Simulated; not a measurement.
# TiO3Yb, B3LYP: a self-consistent calculation at fixed positions

Program: an electronic-structure code (development build), plane waves with its own PAW datasets. The cell is a known structure type with other elements put in, at an estimated volume. It was generated, and needn't be a real material.

## Input

Lengths are in Å, energies in eV and positions fractional. Keys for the starting density, mixing and convergence are left out.

```yaml
crystal:
  lattice:
    - [3.724534, 0.0, 0.0]
    - [0.0, 3.724534, 0.0]
    - [0.0, 0.0, 3.724534]
  atoms:
    - { symbol: Ti, position: [0.5, 0.5, 0.5], spin: 1.0 }
    - { symbol: O, position: [0.5, 0.5, 0.0], spin: 0.0 }
    - { symbol: O, position: [0.0, 0.5, 0.5], spin: 0.0 }
    - { symbol: O, position: [0.5, 0.0, 0.5], spin: 0.0 }
    - { symbol: Yb, position: [0.0, 0.0, 0.0], spin: 1.0 }
kpoints:
  mp_grid: { grid: [3, 3, 3], shift: [0, 0, 0] }
magnetization:
  spin_polarized: true
scf:
  occupations: { method: fermi_dirac }
hamiltonian:
  pseudopotentials: { kind: paw }
  xc: b3lyp
basis:
  ecutwfc: 420
```

## Result

The hybrid ran on the mesh above. Its free energy and density were then corrected to a 5×5×5 mesh, by adding the change that a BLYP run showed between the two meshes.

- Free energy: -18027.6560 eV per cell, -3605.5312 eV per atom (its zero depends on the PAW datasets)
- Valence electrons: 54
- k-points at the start of the run: 4
- Spin: collinear, with every site's spin moment under 0.01 μB

Electrons near each atom are the smooth valence density's integral over a sphere (radii in Å: Ti 1.40, O 0.95, Yb 1.40). The spheres may overlap, only waves up to 11 Å⁻¹ are summed, and the values aren't ionic charges.

| Atom | Electrons |
|---|---|
| Ti 1 | 13.05 |
| O 2 | 5.89 |
| O 3 | 5.89 |
| O 4 | 5.89 |
| Yb 5 | 22.15 |

Long-wave Fourier components of the smooth valence density, as the integral over the cell of the density times exp(-iG·r), in electrons:

| h k l | d, Å | Re | Im |
|---|---|---|---|
| 0 0 1 | 3.724 | 5.10 | 0.00 |
| 0 1 0 | 3.724 | 5.10 | 0.00 |
| 1 0 0 | 3.724 | 5.10 | 0.00 |
| 0 1 1 | 2.634 | 17.5 | 0.00 |
| 0 1 -1 | 2.634 | 17.5 | 0.00 |
| 1 0 1 | 2.634 | 17.5 | 0.00 |
| 1 0 -1 | 2.634 | 17.5 | 0.00 |
| 1 1 0 | 2.634 | 17.5 | 0.00 |
| 1 -1 0 | 2.634 | 17.5 | 0.00 |
| 1 1 1 | 2.150 | 18.0 | 0.00 |
| 1 1 -1 | 2.150 | 18.0 | 0.00 |
| 1 -1 1 | 2.150 | 18.0 | 0.00 |
| 1 -1 -1 | 2.150 | 18.0 | 0.00 |
| 0 0 2 | 1.862 | 23.8 | 0.00 |

This state isn't known to be the ground state. A hybrid can settle in a wrong state on a partly filled d or f shell, so these values are doubtful.
